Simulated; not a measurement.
# SeBi2O2, PBE with spin-orbit coupling: a self-consistent calculation at fixed positions

Program: an electronic-structure code (development build), plane waves with its own PAW datasets. The cell is strained, with displaced atoms. It was generated, and needn't be a real material.

## Input

Lengths are in Å, energies in eV and positions fractional. Keys for the starting density, mixing and convergence are left out.

```yaml
crystal:
  lattice:
    - [0.037176, 3.814739, 0.01693]
    - [3.787235, 0.037176, -0.11678]
    - [2.095479, 1.899388, -5.925573]
  atoms:
    - { symbol: Se, position: [0.916784, 0.01855, 0.029763] }
    - { symbol: Bi, position: [0.33707, 0.35671, 0.259309] }
    - { symbol: Bi, position: [0.596254, 0.621495, 0.716172] }
    - { symbol: O, position: [0.505743, 0.015786, 0.002073] }
    - { symbol: O, position: [0.02523, 0.501155, 0.9863] }
kpoints:
  mp_grid: { grid: [5, 5, 3], shift: [0.0, 0.5, 0.0] }
magnetization:
  noncollinear: true
  spin_orbit: true
scf:
  occupations: { method: methfessel_paxton, width: 0.0351 }
hamiltonian:
  pseudopotentials: { kind: paw_fr }
  xc: pbe
basis:
  ecutwfc: 420
```

## Result

- Free energy: -31472.5827 eV per cell, -6294.5165 eV per atom (its zero depends on the PAW datasets)
- Energy extrapolated to zero smearing: -31472.5827 eV per cell
- Valence electrons: 58
- k-points at the start of the run: 38
- Spin: spinor wavefunctions, with every site's spin moment under 0.01 μB

Electrons near each atom are the smooth valence density's integral over a sphere (radii in Å: Se 1.40, Bi 1.40, O 0.95). The spheres may overlap, only waves up to 11 Å⁻¹ are summed, and the values aren't ionic charges.

| Atom | Electrons |
|---|---|
| Se 1 | 16.64 |
| Bi 2 | 12.90 |
| Bi 3 | 12.83 |
| O 4 | 5.96 |
| O 5 | 5.83 |

Long-wave Fourier components of the smooth valence density, as the integral over the cell of the density times exp(-iG·r), in electrons:

| h k l | d, Å | Re | Im |
|---|---|---|---|
| 0 0 1 | 5.867 | 21.5 | -2.47 |
| 0 1 1 | 3.666 | -0.49 | -6.23 |
| 1 0 0 | 3.638 | -2.25 | 2.68 |
| 1 0 1 | 3.617 | 0.08 | 0.46 |
| 0 1 0 | 3.535 | -0.58 | -2.63 |
| 0 0 2 | 2.933 | 3.68 | -5.46 |
| 0 1 2 | 2.807 | 21.1 | -3.26 |
| 1 0 -1 | 2.744 | 19.0 | 7.15 |
| 1 0 2 | 2.717 | 21.2 | 6.03 |
| 1 1 1 | 2.712 | 14.9 | 7.98 |
| 1 -1 0 | 2.659 | 13.6 | 8.17 |
| 0 1 -1 | 2.638 | 21.0 | 0.66 |
| 1 1 2 | 2.498 | -0.30 | -0.20 |
| 1 -1 -1 | 2.469 | -2.54 | 7.35 |

This state isn't known to be the ground state.
